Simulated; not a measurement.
# Pr2Te2Si2Tm2Cu2, a composed functional: a self-consistent calculation at fixed positions

Program: an electronic-structure code (development build), plane waves with its own PAW datasets. The cell is a stack of two films. It was generated, and needn't be a real material.

## Input

Lengths are in Å, energies in eV and positions fractional. Keys for the starting density, mixing and convergence are left out.

```yaml
crystal:
  lattice:
    - [4.337289, -0.015593, 0.03251]
    - [-2.15514, -3.760073, -0.092258]
    - [0.112772, 0.304427, 15.592891]
  atoms:
    - { symbol: Pr, position: [0.631022, 0.209548, 0.060388] }
    - { symbol: Pr, position: [0.047462, 0.953112, 0.319544] }
    - { symbol: Te, position: [0.343471, 0.577374, 0.194703] }
    - { symbol: Te, position: [0.709205, 0.277883, 0.457194] }
    - { symbol: Si, position: [0.64249, 0.174624, 0.812162] }
    - { symbol: Si, position: [0.333556, 0.567893, 0.589777] }
    - { symbol: Tm, position: [0.966008, 0.840845, 0.922231] }
    - { symbol: Tm, position: [0.984658, 0.886283, 0.700317] }
    - { symbol: Cu, position: [0.68705, 0.202996, 0.590077] }
    - { symbol: Cu, position: [0.321182, 0.514025, 0.804491] }
kpoints:
  mp_grid: { grid: [5, 5, 2], shift: [0.0, 0.5, 0.5] }
magnetization:
  spin_polarized: false
scf:
  occupations: { method: gaussian, width: 0.0276 }
  lower_state_search: "off"
hamiltonian:
  pseudopotentials: { kind: paw }
  xc: { exchange: b88, correlation: pbe }
basis:
  ecutwfc: 420
```

## Result

- Free energy: -68358.6876 eV per cell, -6835.8688 eV per atom (its zero depends on the PAW datasets)
- Energy extrapolated to zero smearing: -68358.6741 eV per cell
- Valence electrons: 150
- k-points at the start of the run: 25
- Spin: not polarised

Electrons near each atom are the smooth valence density's integral over a sphere (radii in Å: Pr 1.40, Te 1.40, Si 1.40, Tm 1.40, Cu 1.40). The spheres may overlap, only waves up to 11 Å⁻¹ are summed, and the values aren't ionic charges.

| Atom | Electrons |
|---|---|
| Pr 1 | 10.44 |
| Pr 2 | 10.39 |
| Te 3 | 14.23 |
| Te 4 | 14.40 |
| Si 5 | 3.34 |
| Si 6 | 3.14 |
| Tm 7 | 20.93 |
| Tm 8 | 20.93 |
| Cu 9 | 19.13 |
| Cu 10 | 18.62 |

Long-wave Fourier components of the smooth valence density, as its integral over the cell times exp(-iG·r), in electrons:

| h k l | d, Å | Re | Im |
|---|---|---|---|
| 0 0 1 | 15.582 | -1.74 | 30.6 |
| 0 0 2 | 7.791 | -10.5 | -1.36 |
| 0 0 3 | 5.194 | -4.01 | 8.64 |
| 0 0 4 | 3.896 | -2.82 | 8.53 |
| 1 0 0 | 3.771 | 12.8 | 10.4 |
| 0 1 0 | 3.766 | 7.95 | 1.04 |
| 1 -1 0 | 3.746 | 5.67 | -9.08 |
| 0 1 -1 | 3.694 | 2.66 | 19.0 |
| 1 0 -1 | 3.671 | 10.1 | -35.7 |
| 1 -1 1 | 3.670 | 28.5 | 16.9 |
| 1 0 1 | 3.659 | 2.13 | -4.74 |
| 0 1 1 | 3.627 | -14.6 | 33.6 |
| 1 -1 -1 | 3.615 | 16.6 | -9.55 |
| 0 1 -2 | 3.444 | 25.6 | -22.4 |

This state isn't known to be the ground state.
